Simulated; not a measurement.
# Cr2Se2, PBE +U: a self-consistent calculation at fixed positions

Program: an electronic-structure code (development build), plane waves with its own PAW datasets. The cell is a known structure type with other elements put in, at an estimated volume. It was generated, and needn't be a real material.

## Input

Lengths are in Å, energies in eV and positions fractional. Keys for the starting density, mixing and convergence are left out.

```yaml
crystal:
  lattice:
    - [2.66282752, 2.66282752, 0.0]
    - [-2.66282752, 2.66282752, 0.0]
    - [0.0, 0.0, 5.32565505]
  atoms:
    - { symbol: Cr, position: [0.0, 0.0, 0.0], spin: 4.0 }
    - { symbol: Cr, position: [0.5, 0.5, 0.5], spin: 4.0 }
    - { symbol: Se, position: [0.0, 0.0, 0.5] }
    - { symbol: Se, position: [0.5, 0.5, 0.0] }
kpoints:
  mp_grid: { grid: [5, 5, 4], shift: [0.0, 0.0, 0.0] }
magnetization:
  spin_polarized: true
scf:
  occupations: { method: fermi_dirac }
hamiltonian:
  pseudopotentials: { kind: paw }
  xc: pbe
  hubbard:
    projectors: all-electron-ortho-atomic
    sites: [{ species: Cr, l: d, u_eff: 2.35 }]
basis:
  ecutwfc: 420
```

## Result

- Free energy: -17692.8134 eV per cell, -4423.2033 eV per atom (its zero depends on the PAW datasets)
- Energy extrapolated to zero smearing: -17692.7800 eV per cell
- Valence electrons: 60
- k-points at the start of the run: 18
- Spin: collinear
- Total spin moment of the cell: about 8.0 μB

Electrons near each atom are the smooth valence density's integral over a sphere (radii in Å: Cr 1.40, Se 1.40). The spheres may overlap, only waves up to 11 Å⁻¹ are summed, and the values aren't ionic charges. The spin moments are the program's own, from other spheres that don't overlap.

| Atom | Electrons | Spin moment, μB |
|---|---|---|
| Cr 1 | 13.07 | 3.74 |
| Cr 2 | 13.07 | 3.74 |
| Se 3 | 15.21 | -0.17 |
| Se 4 | 15.21 | -0.17 |

Long-wave Fourier components of the smooth valence density, as the integral over the cell of the density times exp(-iG·r), in electrons:

| h k l | d, Å | Re | Im |
|---|---|---|---|
| 0 1 1 | 3.075 | -3.08 | 0.00 |
| 0 1 -1 | 3.075 | -3.08 | 0.00 |
| 1 0 1 | 3.075 | -3.08 | 0.00 |
| 1 0 -1 | 3.075 | -3.08 | 0.00 |
| 0 0 2 | 2.663 | 37.4 | 0.00 |
| 1 1 0 | 2.663 | 37.3 | 0.00 |
| 1 -1 0 | 2.663 | 37.3 | 0.00 |
| 1 1 2 | 1.883 | 27.2 | 0.00 |
| 1 1 -2 | 1.883 | 27.2 | 0.00 |
| 1 -1 2 | 1.883 | 27.2 | 0.00 |
| 1 -1 -2 | 1.883 | 27.2 | 0.00 |
| 0 2 0 | 1.883 | 27.1 | 0.00 |
| 2 0 0 | 1.883 | 27.1 | 0.00 |
| 0 1 3 | 1.606 | -1.96 | 0.00 |

This state isn't known to be the ground state.
